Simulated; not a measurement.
# CuS, PBE +U: a self-consistent calculation at fixed positions

Program: an electronic-structure code (development build), plane waves with its own PAW datasets. The cell is a known structure type with other elements put in, at an estimated volume. It was generated, and needn't be a real material.

## Input

Lengths are in Å, energies in eV and positions fractional. Keys for the starting density, mixing and convergence are left out.

```yaml
crystal:
  lattice:
    - [0.0, 2.56571071, 2.56571071]
    - [2.56571071, 0.0, 2.56571071]
    - [2.56571071, 2.56571071, 0.0]
  atoms:
    - { symbol: Cu, position: [0.0, 0.0, 0.0], spin: 1.0 }
    - { symbol: S, position: [0.5, 0.5, 0.5] }
kpoints:
  mp_grid: { grid: [6, 6, 6], shift: [0.0, 0.0, 0.0] }
magnetization:
  spin_polarized: true
scf:
  occupations: { method: fermi_dirac, width: 0.0258 }
hamiltonian:
  pseudopotentials: { kind: paw }
  xc: pbe
  hubbard:
    projectors: all-electron-ortho-atomic
    sites: [{ species: Cu, l: d, u_eff: 5.63 }]
basis:
  ecutwfc: 420
```

## Result

- Free energy: -7526.3828 eV per cell, -3763.1914 eV per atom (its zero depends on the PAW datasets)
- Energy extrapolated to zero smearing: -7526.3801 eV per cell
- Valence electrons: 25
- k-points at the start of the run: 16
- Spin: collinear
- Total spin moment of the cell: about 0.1 μB

Electrons near each atom are the smooth valence density's integral over a sphere (radii in Å: Cu 1.40, S 1.32). The spheres may overlap, only waves up to 11 Å⁻¹ are summed, and the values aren't ionic charges. The spin moments are the program's own, from other spheres that don't overlap.

| Atom | Electrons | Spin moment, μB |
|---|---|---|
| Cu 1 | 18.31 | 0.01 |
| S 2 | 5.19 | 0.03 |

Eigenvalues of the Hubbard occupation matrices (spin up; spin down):

- Cu 1 3d: 0.95 0.95 1.00 1.00 1.00; 0.95 0.95 1.00 1.00 1.00

Long-wave Fourier components of the smooth valence density, as its integral over the cell times exp(-iG·r), in electrons:

| h k l | d, Å | Re | Im |
|---|---|---|---|
| 0 0 1 | 2.963 | 12.0 | 0.00 |
| 0 1 0 | 2.963 | 12.0 | 0.00 |
| 1 0 0 | 2.963 | 12.0 | 0.00 |
| 1 1 1 | 2.963 | 12.0 | 0.00 |
| 0 1 1 | 2.566 | 15.3 | 0.00 |
| 1 0 1 | 2.566 | 15.3 | 0.00 |
| 1 1 0 | 2.566 | 15.3 | 0.00 |
| 0 1 -1 | 1.814 | 11.0 | 0.00 |
| 1 0 -1 | 1.814 | 11.0 | 0.00 |
| 1 1 2 | 1.814 | 11.0 | 0.00 |
| 1 2 1 | 1.814 | 11.0 | 0.00 |
| 1 -1 0 | 1.814 | 11.0 | 0.00 |
| 2 1 1 | 1.814 | 11.0 | 0.00 |
| 0 1 2 | 1.547 | 8.95 | 0.00 |

This state isn't known to be the ground state.
